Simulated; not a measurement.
# P2Sr2Re2, CAM-B3LYP: a self-consistent calculation at fixed positions

Program: an electronic-structure code (development build), plane waves with its own PAW datasets. The cell is a known structure type with other elements put in, at an estimated volume. It was generated, and needn't be a real material.

## Input

Lengths are in Å, energies in eV and positions fractional. Keys for the starting density, mixing and convergence are left out.

```yaml
crystal:
  lattice:
    - [4.28840925, 0.0, 0.0]
    - [-2.14420412, 3.71387533, 0.0]
    - [0.0, 0.0, 8.00490015]
  atoms:
    - { symbol: P, position: [0.3333, 0.6667, 0.25] }
    - { symbol: P, position: [0.6666, 0.3333, 0.75] }
    - { symbol: Sr, position: [0.0, 0.0, 0.0] }
    - { symbol: Sr, position: [0.0, 0.0, 0.5] }
    - { symbol: Re, position: [0.3333, 0.6667, 0.75], spin: 2.0 }
    - { symbol: Re, position: [0.6666, 0.3333, 0.25], spin: -2.0 }
kpoints:
  mp_grid: { grid: [5, 5, 3], shift: [0, 0, 0] }
magnetization:
  spin_polarized: true
scf:
  occupations: { method: fermi_dirac }
hamiltonian:
  pseudopotentials: { kind: paw }
  xc: cam_b3lyp
basis:
  ecutwfc: 420
```

## Result

- Free energy: -30428.4286 eV per cell, -5071.4048 eV per atom (its zero depends on the PAW datasets)
- Energy extrapolated to zero smearing: -30428.4284 eV per cell
- Valence electrons: 60
- k-points at the start of the run: 26
- Spin: collinear
- Total spin moment of the cell: about 0.2 μB

Electrons near each atom are the smooth valence density's integral over a sphere (radii in Å: P 1.39, Sr 1.40, Re 1.40). The spheres may overlap, only waves up to 11 Å⁻¹ are summed, and the values aren't ionic charges. The spin moments are the program's own, from other spheres that don't overlap.

| Atom | Electrons | Spin moment, μB |
|---|---|---|
| P 1 | 4.80 | 0.00 |
| P 2 | 4.80 | 0.01 |
| Sr 3 | 8.15 | 0.00 |
| Sr 4 | 8.15 | 0.01 |
| Re 5 | 13.69 | 0.05 |
| Re 6 | 13.69 | 0.02 |

Long-wave Fourier components of the smooth valence density, as its integral over the cell times exp(-iG·r), in electrons:

| h k l | d, Å | Re | Im |
|---|---|---|---|
| 0 0 2 | 4.003 | -14.2 | 0.00 |
| 0 1 0 | 3.714 | -1.21 | 0.00 |
| 1 0 0 | 3.714 | -1.18 | -0.01 |
| 1 -1 0 | 3.714 | -1.23 | 0.00 |
| 0 1 1 | 3.369 | -12.2 | 0.00 |
| 0 1 -1 | 3.369 | 12.2 | 0.01 |
| 1 0 1 | 3.369 | 12.2 | 0.01 |
| 1 0 -1 | 3.369 | -12.2 | -0.01 |
| 1 -1 1 | 3.369 | -12.2 | 0.00 |
| 1 -1 -1 | 3.369 | 12.2 | -0.01 |
| 0 1 2 | 2.722 | 16.9 | 0.01 |
| 0 1 -2 | 2.722 | 16.9 | -0.01 |
| 1 0 2 | 2.722 | 16.9 | 0.00 |
| 1 0 -2 | 2.722 | 16.9 | 0.01 |

This state isn't known to be the ground state.
